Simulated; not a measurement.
# BaS2Cu2, a composed functional: a self-consistent calculation at fixed positions

Program: an electronic-structure code (development build), plane waves with its own PAW datasets. The cell is a known structure type with other elements put in, then strained and with its atoms displaced. It was generated, and needn't be a real material.

## Input

Lengths are in Å, energies in eV and positions fractional. Keys for the starting density, mixing and convergence are left out.

```yaml
crystal:
  lattice:
    - [-0.061592, 3.86881, 0.035281]
    - [3.865548, -0.061592, 0.011394]
    - [1.883385, 1.846035, -6.450832]
  atoms:
    - { symbol: Ba, position: [0.024691, 0.048238, 0.001694] }
    - { symbol: S, position: [0.366427, 0.297558, 0.249489] }
    - { symbol: S, position: [0.631312, 0.652433, 0.684914] }
    - { symbol: Cu, position: [0.781184, 0.221663, 0.488772] }
    - { symbol: Cu, position: [0.256441, 0.720086, 0.503178] }
kpoints:
  mp_grid: { grid: [3, 3, 2], shift: [0, 0, 0] }
magnetization:
  spin_polarized: false
scf:
  occupations: { method: fermi_dirac, width: 0.0561 }
hamiltonian:
  pseudopotentials: { kind: paw }
  xc: { exchange: pbe, correlation: pbe, exx: { coeff: 0.101 } }
basis:
  ecutwfc: 420
```

## Result

The hybrid ran on the mesh above. Its free energy and density were then corrected to a 5×5×3 mesh, by adding the change that a PBE run showed between the two meshes.

- Free energy: -21009.7818 eV per cell, -4201.9564 eV per atom (its zero depends on the PAW datasets)
- Valence electrons: 60
- k-points at the start of the run: 10
- Spin: not polarised

Electrons near each atom are the smooth valence density's integral over a sphere (radii in Å: Ba 1.40, S 1.32, Cu 1.40). The spheres may overlap, only waves up to 11 Å⁻¹ are summed, and the values aren't ionic charges.

| Atom | Electrons |
|---|---|
| Ba 1 | 7.41 |
| S 2 | 5.48 |
| S 3 | 5.59 |
| Cu 4 | 18.74 |
| Cu 5 | 18.83 |

Long-wave Fourier components of the smooth valence density, as its integral over the cell times exp(-iG·r), in electrons:

| h k l | d, Å | Re | Im |
|---|---|---|---|
| 0 0 1 | 6.473 | -30.0 | -1.41 |
| 1 0 0 | 3.724 | 2.26 | -1.09 |
| 0 1 0 | 3.709 | 1.24 | -2.00 |
| 0 1 1 | 3.696 | -2.07 | -3.76 |
| 1 0 1 | 3.687 | -0.53 | -1.57 |
| 0 0 2 | 3.237 | 28.7 | -0.87 |
| 1 0 -1 | 2.906 | 3.84 | -0.83 |
| 0 1 -1 | 2.888 | 9.22 | -0.93 |
| 0 1 2 | 2.870 | 8.40 | 1.55 |
| 1 0 2 | 2.854 | 6.60 | 1.28 |
| 1 -1 0 | 2.778 | -19.5 | 8.12 |
| 1 1 1 | 2.691 | -21.2 | -2.13 |
| 1 -1 -1 | 2.561 | 28.1 | -8.36 |
| 1 -1 1 | 2.545 | 26.5 | -7.12 |

This state isn't known to be the ground state.
